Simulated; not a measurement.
# TbBi, a composed functional: a self-consistent calculation at fixed positions

Program: an electronic-structure code (development build), plane waves with its own PAW datasets. The cell is a known structure type with other elements put in, at an estimated volume. It was generated, and needn't be a real material.

## Input

Lengths are in Å, energies in eV and positions fractional. Keys for the starting density, mixing and convergence are left out.

```yaml
crystal:
  lattice:
    - [0.0, 3.178493, 3.178493]
    - [3.178493, 0.0, 3.178493]
    - [3.178493, 3.178493, 0.0]
  atoms:
    - { symbol: Tb, position: [0.0, 0.0, 0.0] }
    - { symbol: Bi, position: [0.5, 0.5, 0.5] }
kpoints:
  mp_grid: { grid: [5, 5, 5], shift: [0.0, 0.0, 0.0] }
magnetization:
  spin_polarized: false
scf:
  occupations: { method: gaussian, width: 0.0906 }
  lower_state_search: standard
hamiltonian:
  pseudopotentials: { kind: paw }
  xc: { exchange: r2scan, correlation: pbesol }
basis:
  ecutwfc: 500
```

## Result

- Free energy: -22390.8666 eV per cell, -11195.4333 eV per atom (its zero depends on the PAW datasets)
- Energy extrapolated to zero smearing: -22390.8651 eV per cell
- Valence electrons: 34
- k-points at the start of the run: 63 (the crystal's symmetry wasn't imposed)
- Spin: not polarised

Electrons near each atom are the smooth valence density's integral over a sphere (radii in Å: Tb 1.40, Bi 1.40). The spheres may overlap, only waves up to 11 Å⁻¹ are summed, and the values aren't ionic charges.

| Atom | Electrons |
|---|---|
| Tb 1 | 16.69 |
| Bi 2 | 13.12 |

Long-wave Fourier components of the smooth valence density, as its integral over the cell times exp(-iG·r), in electrons:

| h k l | d, Å | Re | Im |
|---|---|---|---|
| 0 1 0 | 3.670 | 3.50 | 0.00 |
| 1 0 0 | 3.670 | 3.51 | 0.00 |
| 1 1 1 | 3.670 | 3.51 | 0.00 |
| 0 0 1 | 3.670 | 3.51 | 0.00 |
| 0 1 1 | 3.179 | 20.5 | 0.00 |
| 1 0 1 | 3.179 | 20.5 | 0.00 |
| 1 1 0 | 3.179 | 20.5 | 0.00 |
| 1 1 2 | 2.248 | 14.2 | 0.00 |
| 1 2 1 | 2.248 | 14.1 | 0.00 |
| 1 -1 0 | 2.248 | 14.1 | 0.00 |
| 2 1 1 | 2.248 | 14.2 | 0.00 |
| 0 1 -1 | 2.248 | 14.1 | 0.00 |
| 1 0 -1 | 2.248 | 14.2 | 0.00 |
| 1 1 -1 | 1.917 | 3.36 | 0.00 |

This state isn't known to be the ground state.
